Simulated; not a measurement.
# Fe2LiAu, PBEsol with spin-orbit coupling: a self-consistent calculation at fixed positions

Program: an electronic-structure code (development build), plane waves with its own PAW datasets. The cell is a known structure type with other elements put in, then strained and with its atoms displaced. It was generated, and needn't be a real material.

## Input

Lengths are in Å, energies in eV and positions fractional. Keys for the starting density, mixing and convergence are left out.

```yaml
crystal:
  lattice:
    - [0.006437, 2.976747, 2.843447]
    - [2.93809, -0.001911, 2.851795]
    - [2.930615, 2.97762, 0.005564]
  atoms:
    - { symbol: Fe, position: [0.218192, 0.251649, 0.239206], spin: 4, spin_axis: [0.70146, 0.71271, 0.00133] }
    - { symbol: Fe, position: [0.786542, 0.761425, 0.676742], spin: 4, spin_axis: [0.70146, 0.71271, 0.00133] }
    - { symbol: Li, position: [0.990209, 0.020274, 0.010693] }
    - { symbol: Au, position: [0.493845, 0.51697, 0.52912] }
kpoints:
  mp_grid: { grid: [5, 5, 5], shift: [0.0, 0.0, 0.5] }
magnetization:
  noncollinear: true
  spin_orbit: true
scf:
  occupations: { method: fermi_dirac }
hamiltonian:
  pseudopotentials: { kind: paw_fr }
  xc: pbesol
basis:
  ecutwfc: 420
```

## Result

- Free energy: -22143.3016 eV per cell, -5535.8254 eV per atom (its zero depends on the PAW datasets)
- Energy extrapolated to zero smearing: -22143.2393 eV per cell
- Valence electrons: 54
- k-points at the start of the run: 125
- Spin: spinor wavefunctions
- Total spin moment of the cell: about (2.1, 0.3, 4.9) μB

Electrons near each atom are the smooth valence density's integral over a sphere (radii in Å: Fe 1.40, Li 1.40, Au 1.40). The spheres may overlap, only waves up to 11 Å⁻¹ are summed, and the values aren't ionic charges. The spin moments are the program's own, under a smooth weight round each atom that overlaps its neighbours', so an atom can show some of a neighbour's spin and they needn't add up to the total.

| Atom | Electrons | Spin moment (x, y, z), μB |
|---|---|---|
| Fe 1 | 15.84 | 0.98, 0.12, 2.27 |
| Fe 2 | 15.90 | 0.99, 0.13, 2.24 |
| Li 3 | 3.47 | 0.02, 0.00, 0.05 |
| Au 4 | 18.35 | 0.10, 0.01, 0.22 |

Long-wave Fourier components of the smooth valence density, as its integral over the cell times exp(-iG·r), in electrons:

| h k l | d, Å | Re | Im |
|---|---|---|---|
| 0 1 0 | 3.375 | -9.95 | 1.08 |
| 1 1 1 | 3.372 | -11.6 | 2.66 |
| 0 0 1 | 3.363 | -15.1 | 0.95 |
| 1 0 0 | 3.361 | -5.51 | -0.45 |
| 1 0 1 | 2.978 | -8.68 | -7.32 |
| 0 1 1 | 2.931 | -8.89 | -8.58 |
| 1 1 0 | 2.845 | -8.51 | 0.33 |
| 1 -1 0 | 2.089 | 26.0 | 1.81 |
| 1 1 2 | 2.089 | 23.6 | 4.43 |
| 0 1 -1 | 2.058 | 24.8 | -4.57 |
| 2 1 1 | 2.056 | 24.9 | 1.54 |
| 1 2 1 | 2.046 | 25.0 | -0.07 |
| 1 0 -1 | 2.037 | 23.5 | -2.53 |
| 1 -1 1 | 1.787 | -4.40 | 0.35 |

This state isn't known to be the ground state.
